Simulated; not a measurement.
# BrMn3, r2SCANh: a self-consistent calculation at fixed positions

Program: an electronic-structure code (development build), plane waves with its own PAW datasets. The cell is a known structure type with other elements put in, at an estimated volume. It was generated, and needn't be a real material.

## Input

Lengths are in Å, energies in eV and positions fractional. Keys for the starting density, mixing and convergence are left out.

```yaml
crystal:
  lattice:
    - [4.092682, 0.0, 0.0]
    - [0.0, 4.092682, 0.0]
    - [0.0, 0.0, 4.092682]
  atoms:
    - { symbol: Br, position: [0.0, 0.0, 0.0] }
    - { symbol: Mn, position: [0.0, 0.5, 0.5] }
    - { symbol: Mn, position: [0.5, 0.0, 0.5] }
    - { symbol: Mn, position: [0.5, 0.5, 0.0] }
kpoints:
  mp_grid: { grid: [3, 3, 3], shift: [0, 0, 0] }
magnetization:
  spin_polarized: false
scf:
  occupations: { method: cold, width: 0.1058 }
hamiltonian:
  pseudopotentials: { kind: paw }
  xc: r2scanh
basis:
  ecutwfc: 500
```

## Result

The hybrid ran on the mesh above. Its free energy and density were then corrected to a 5×5×5 mesh, by adding the change that an r2SCAN run showed between the two meshes.

- Free energy: -14491.8630 eV per cell, -3622.9658 eV per atom (its zero depends on the PAW datasets)
- Valence electrons: 52
- k-points at the start of the run: 4
- Spin: not polarised

Electrons near each atom are the smooth valence density's integral over a sphere (radii in Å: Br 1.40, Mn 1.40). The spheres may overlap, only waves up to 11 Å⁻¹ are summed, and the values aren't ionic charges.

| Atom | Electrons |
|---|---|
| Br 1 | 6.18 |
| Mn 2 | 14.11 |
| Mn 3 | 14.11 |
| Mn 4 | 14.11 |

Long-wave Fourier components of the smooth valence density, as its integral over the cell times exp(-iG·r), in electrons:

| h k l | d, Å | Re | Im |
|---|---|---|---|
| 0 0 1 | 4.093 | -8.04 | 0.00 |
| 0 1 0 | 4.093 | -8.04 | 0.00 |
| 1 0 0 | 4.093 | -8.04 | 0.00 |
| 0 1 1 | 2.894 | -7.46 | 0.00 |
| 0 1 -1 | 2.894 | -7.46 | 0.00 |
| 1 0 1 | 2.894 | -7.46 | 0.00 |
| 1 0 -1 | 2.894 | -7.46 | 0.00 |
| 1 1 0 | 2.894 | -7.46 | 0.00 |
| 1 -1 0 | 2.894 | -7.46 | 0.00 |
| 1 1 1 | 2.363 | 27.8 | 0.00 |
| 1 1 -1 | 2.363 | 27.8 | 0.00 |
| 1 -1 1 | 2.363 | 27.8 | 0.00 |
| 1 -1 -1 | 2.363 | 27.8 | 0.00 |
| 0 0 2 | 2.046 | 24.0 | 0.00 |

This state isn't known to be the ground state.
